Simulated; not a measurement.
# Ti4O6, r2SCAN0: a self-consistent calculation at fixed positions

Program: an electronic-structure code (development build), plane waves with its own PAW datasets. The cell is strained, with displaced atoms. It was generated, and needn't be a real material.

## Input

Lengths are in Å, energies in eV and positions fractional. Keys for the starting density, mixing and convergence are left out.

```yaml
crystal:
  lattice:
    - [5.33432394, -0.00225525, 0.00232098]
    - [2.91665668, 4.46252314, 0.00180953]
    - [2.91969409, 1.57783292, 4.17617118]
  atoms:
    - { symbol: Ti, position: [0.08944968, 0.10342951, 0.1027047] }
    - { symbol: Ti, position: [0.39329272, 0.40033903, 0.40403094] }
    - { symbol: Ti, position: [0.90029878, 0.90371665, 0.8994121] }
    - { symbol: Ti, position: [0.59751727, 0.60211952, 0.59756359] }
    - { symbol: O, position: [0.69808949, 0.79581199, 0.25417546] }
    - { symbol: O, position: [0.25161796, 0.70444884, 0.79322444] }
    - { symbol: O, position: [0.79873042, 0.2525194, 0.6948626] }
    - { symbol: O, position: [0.30458735, 0.19718229, 0.75155023] }
    - { symbol: O, position: [0.74852398, 0.29851428, 0.2016342] }
    - { symbol: O, position: [0.1984969, 0.75397707, 0.29795076] }
kpoints:
  mp_grid: { grid: [3, 3, 3], shift: [0, 0, 0] }
magnetization:
  spin_polarized: false
scf:
  occupations: { method: fermi_dirac, width: 0.0621 }
hamiltonian:
  pseudopotentials: { kind: paw }
  xc: r2scan0
basis:
  ecutwfc: 500
```

## Result

The hybrid ran on the mesh above. Its free energy and density were then corrected to a 4×4×4 mesh, by adding the change that an r2SCAN run showed between the two meshes.

- Free energy: -13400.6026 eV per cell, -1340.0603 eV per atom (its zero depends on the PAW datasets)
- Valence electrons: 84
- k-points at the start of the run: 14
- Spin: not polarised

Electrons near each atom are the smooth valence density's integral over a sphere (radii in Å: Ti 1.40, O 0.95). The spheres may overlap, only waves up to 11 Å⁻¹ are summed, and the values aren't ionic charges.

| Atom | Electrons |
|---|---|
| Ti 1 | 16.20 |
| Ti 2 | 15.93 |
| Ti 3 | 15.89 |
| Ti 4 | 16.35 |
| O 5 | 6.57 |
| O 6 | 6.57 |
| O 7 | 6.54 |
| O 8 | 6.52 |
| O 9 | 6.58 |
| O 10 | 6.53 |

Long-wave Fourier components of the smooth valence density, as its integral over the cell times exp(-iG·r), in electrons:

| h k l | d, Å | Re | Im |
|---|---|---|---|
| 1 1 1 | 4.456 | 0.11 | 0.08 |
| 1 0 0 | 4.177 | 0.19 | 0.11 |
| 0 1 0 | 4.175 | 0.27 | -0.12 |
| 0 0 1 | 4.175 | -0.77 | -0.05 |
| 1 0 1 | 3.675 | 20.1 | -0.16 |
| 0 1 1 | 3.672 | 19.7 | -0.23 |
| 1 1 0 | 3.670 | 20.0 | -0.20 |
| 2 1 1 | 2.661 | -28.4 | -0.86 |
| 1 1 2 | 2.661 | -28.6 | -0.75 |
| 1 2 1 | 2.659 | -28.8 | -0.12 |
| 1 -1 0 | 2.539 | 16.8 | 0.68 |
| 1 0 -1 | 2.537 | 16.8 | 0.90 |
| 0 1 -1 | 2.537 | 17.1 | -0.39 |
| 2 1 2 | 2.285 | -0.11 | 0.26 |

This state isn't known to be the ground state.
